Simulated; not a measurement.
# Se7La4Cu4, a composed functional: a self-consistent calculation at fixed positions

Program: an electronic-structure code (development build), plane waves with its own PAW datasets. The cell is a crystal's, with a point defect. It was generated, and needn't be a real material.

## Input

Lengths are in Å, energies in eV and positions fractional. Keys for the starting density, mixing and convergence are left out.

```yaml
crystal:
  lattice:
    - [6.954388, -0.093764, 0.085309]
    - [-0.104325, 7.515, 0.096714]
    - [-0.879688, 0.104175, 6.910796]
  atoms:
    - { symbol: Se, position: [0.58003, 0.277846, 0.990036] }
    - { symbol: Se, position: [0.406665, 0.771023, 0.498298] }
    - { symbol: Se, position: [0.427104, 0.720959, 0.013142] }
    - { symbol: Se, position: [0.583234, 0.205368, 0.483082] }
    - { symbol: La, position: [0.319792, 0.051833, 0.198861] }
    - { symbol: La, position: [0.676189, 0.538507, 0.322009] }
    - { symbol: La, position: [0.667015, 0.944331, 0.813606] }
    - { symbol: La, position: [0.298111, 0.441798, 0.705309] }
    - { symbol: Se, position: [0.105668, 0.395082, 0.283409] }
    - { symbol: Se, position: [0.893614, 0.867403, 0.218663] }
    - { symbol: Se, position: [0.909213, 0.633212, 0.73433] }
    - { symbol: Cu, position: [0.069197, 0.687107, 0.049779] }
    - { symbol: Cu, position: [0.934074, 0.153187, 0.431531] }
    - { symbol: Cu, position: [0.910852, 0.332497, 0.938759] }
    - { symbol: Cu, position: [0.075795, 0.820121, 0.552115] }
kpoints:
  mp_grid: { grid: [3, 3, 3], shift: [0.0, 0.5, 0.5] }
magnetization:
  spin_polarized: false
scf:
  occupations: { method: cold, width: 0.1041 }
  lower_state_search: "off"
hamiltonian:
  pseudopotentials: { kind: paw }
  xc: { exchange: { rpw86: 0.75, slater: 0.25 }, correlation: pbe }
basis:
  ecutwfc: 420
```

## Result

- Free energy: -89675.0251 eV per cell, -5978.3350 eV per atom (its zero depends on the PAW datasets)
- Energy extrapolated to zero smearing: -89675.0274 eV per cell
- Valence electrons: 232
- k-points at the start of the run: 14
- Spin: not polarised

Electrons near each atom are the smooth valence density's integral over a sphere (radii in Å: Se 1.40, La 1.40, Cu 1.40). The spheres may overlap, only waves up to 11 Å⁻¹ are summed, and the values aren't ionic charges.

| Atom | Electrons |
|---|---|
| Se 1 | 15.22 |
| Se 2 | 15.22 |
| Se 3 | 15.21 |
| Se 4 | 15.21 |
| La 5 | 8.21 |
| La 6 | 8.23 |
| La 7 | 8.24 |
| La 8 | 8.17 |
| Se 9 | 15.09 |
| Se 10 | 15.18 |
| Se 11 | 15.24 |
| Cu 12 | 18.64 |
| Cu 13 | 18.38 |
| Cu 14 | 18.34 |
| Cu 15 | 18.60 |

Long-wave Fourier components of the smooth valence density, as its integral over the cell times exp(-iG·r), in electrons:

| h k l | d, Å | Re | Im |
|---|---|---|---|
| 0 1 0 | 7.511 | -8.94 | 15.0 |
| 0 0 1 | 6.919 | -1.34 | -16.4 |
| 1 0 0 | 6.908 | 33.6 | 7.92 |
| 1 0 -1 | 5.192 | 4.31 | 14.8 |
| 0 1 1 | 5.158 | -34.2 | -9.51 |
| 1 -1 0 | 5.146 | -37.2 | -5.04 |
| 1 1 0 | 5.025 | 20.4 | 19.1 |
| 0 1 -1 | 5.023 | -17.1 | 13.0 |
| 1 0 1 | 4.633 | -10.3 | -2.09 |
| 1 -1 -1 | 4.349 | -26.0 | 10.4 |
| 1 1 -1 | 4.197 | -10.6 | 5.41 |
| 1 1 1 | 3.946 | -20.7 | -3.61 |
| 1 -1 1 | 3.940 | -7.06 | -17.1 |
| 0 2 0 | 3.756 | -62.6 | 9.44 |

This state isn't known to be the ground state.
